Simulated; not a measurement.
# SnI3, PBE: a self-consistent calculation at fixed positions

Program: an electronic-structure code (development build), plane waves with its own PAW datasets. The cell is a known structure type with other elements put in, at an estimated volume. It was generated, and needn't be a real material.

## Input

Lengths are in Å, energies in eV and positions fractional. Keys for the starting density, mixing and convergence are left out.

```yaml
crystal:
  lattice:
    - [5.268059, 0.0, 0.0]
    - [0.0, 5.268059, 0.0]
    - [0.0, 0.0, 5.268059]
  atoms:
    - { symbol: Sn, position: [0.0, 0.0, 0.0] }
    - { symbol: I, position: [0.0, 0.5, 0.5] }
    - { symbol: I, position: [0.5, 0.0, 0.5] }
    - { symbol: I, position: [0.5, 0.5, 0.0] }
kpoints:
  mp_grid: { grid: [4, 4, 4], shift: [0.0, 0.0, 0.0] }
magnetization:
  spin_polarized: false
scf:
  occupations: { method: fermi_dirac, width: 0.1365 }
  lower_state_search: "off"
hamiltonian:
  pseudopotentials: { kind: paw }
  xc: pbe
basis:
  ecutwfc: 420
```

## Result

- Free energy: -28562.5343 eV per cell, -7140.6336 eV per atom (its zero depends on the PAW datasets)
- Energy extrapolated to zero smearing: -28562.4095 eV per cell
- Valence electrons: 65
- k-points at the start of the run: 10
- Spin: not polarised

Electrons near each atom are the smooth valence density's integral over a sphere (radii in Å: Sn 1.40, I 1.40). The spheres may overlap, only waves up to 11 Å⁻¹ are summed, and the values aren't ionic charges.

| Atom | Electrons |
|---|---|
| Sn 1 | 11.74 |
| I 2 | 14.98 |
| I 3 | 14.98 |
| I 4 | 14.98 |

Long-wave Fourier components of the smooth valence density, as its integral over the cell times exp(-iG·r), in electrons:

| h k l | d, Å | Re | Im |
|---|---|---|---|
| 0 0 1 | 5.268 | -2.99 | 0.00 |
| 0 1 0 | 5.268 | -2.99 | 0.00 |
| 1 0 0 | 5.268 | -2.99 | 0.00 |
| 0 1 1 | 3.725 | -2.51 | 0.00 |
| 0 1 -1 | 3.725 | -2.51 | 0.00 |
| 1 0 1 | 3.725 | -2.51 | 0.00 |
| 1 0 -1 | 3.725 | -2.51 | 0.00 |
| 1 1 0 | 3.725 | -2.51 | 0.00 |
| 1 -1 0 | 3.725 | -2.51 | 0.00 |
| 1 1 1 | 3.042 | 38.7 | 0.00 |
| 1 1 -1 | 3.042 | 38.7 | 0.00 |
| 1 -1 1 | 3.042 | 38.7 | 0.00 |
| 1 -1 -1 | 3.042 | 38.7 | 0.00 |
| 0 0 2 | 2.634 | 33.9 | 0.00 |

This state isn't known to be the ground state.
